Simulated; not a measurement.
# La3N3Tl3, LDA with spin-orbit coupling: a self-consistent calculation at fixed positions

Program: an electronic-structure code (development build), plane waves with its own PAW datasets. The cell is a known structure type with other elements put in, at an estimated volume. It was generated, and needn't be a real material.

## Input

Lengths are in Å, energies in eV and positions fractional. Keys for the starting density, mixing and convergence are left out.

```yaml
crystal:
  lattice:
    - [7.579006, 0.0, 0.0]
    - [-3.789503, 6.563615, 0.0]
    - [0.0, 0.0, 4.63529]
  atoms:
    - { symbol: La, position: [0.42374, 0.0, 0.0] }
    - { symbol: La, position: [0.57626, 0.57626, 0.0] }
    - { symbol: La, position: [0.0, 0.42374, 0.0] }
    - { symbol: "N", position: [0.7552, 0.0, 0.5] }
    - { symbol: "N", position: [0.2448, 0.2448, 0.5] }
    - { symbol: "N", position: [0.0, 0.7552, 0.5] }
    - { symbol: Tl, position: [0.0, 0.0, 0.0] }
    - { symbol: Tl, position: [0.6667, 0.3333, 0.5] }
    - { symbol: Tl, position: [0.3333, 0.6667, 0.5] }
kpoints:
  mp_grid: { grid: [3, 3, 4], shift: [0.0, 0.0, 0.0] }
magnetization:
  noncollinear: true
  spin_orbit: true
scf:
  occupations: { method: fermi_dirac }
hamiltonian:
  pseudopotentials: { kind: paw_fr }
  xc: lda
basis:
  ecutwfc: 420
```

## Result

- Free energy: -52899.9260 eV per cell, -5877.7696 eV per atom (its zero depends on the PAW datasets)
- Energy extrapolated to zero smearing: -52899.8234 eV per cell
- Valence electrons: 87
- k-points at the start of the run: 12
- Spin: spinor wavefunctions, with every site's spin moment under 0.01 μB

Electrons near each atom are the smooth valence density's integral over a sphere (radii in Å: La 1.40, N 1.02, Tl 1.40). The spheres may overlap, only waves up to 11 Å⁻¹ are summed, and the values aren't ionic charges.

| Atom | Electrons |
|---|---|
| La 1 | 8.13 |
| La 2 | 8.13 |
| La 3 | 8.13 |
| N 4 | 4.23 |
| N 5 | 4.23 |
| N 6 | 4.23 |
| Tl 7 | 11.25 |
| Tl 8 | 11.44 |
| Tl 9 | 11.44 |

Long-wave Fourier components of the smooth valence density, as its integral over the cell times exp(-iG·r), in electrons:

| h k l | d, Å | Re | Im |
|---|---|---|---|
| 0 1 0 | 6.564 | -1.62 | 0.00 |
| 1 0 0 | 6.564 | -1.62 | 0.00 |
| 1 -1 0 | 6.564 | -1.63 | 0.00 |
| 0 0 1 | 4.635 | -2.48 | 0.00 |
| 1 1 0 | 3.789 | 15.6 | -1.86 |
| 2 -1 0 | 3.789 | 15.6 | 1.86 |
| 1 -2 0 | 3.789 | 15.6 | -1.86 |
| 0 1 1 | 3.786 | 8.50 | 0.00 |
| 0 1 -1 | 3.786 | 8.50 | 0.00 |
| 1 0 1 | 3.786 | 8.50 | 0.00 |
| 1 0 -1 | 3.786 | 8.50 | 0.00 |
| 1 -1 1 | 3.786 | 8.51 | 0.00 |
| 1 -1 -1 | 3.786 | 8.51 | 0.00 |
| 0 2 0 | 3.282 | 6.08 | 0.00 |

This state isn't known to be the ground state.
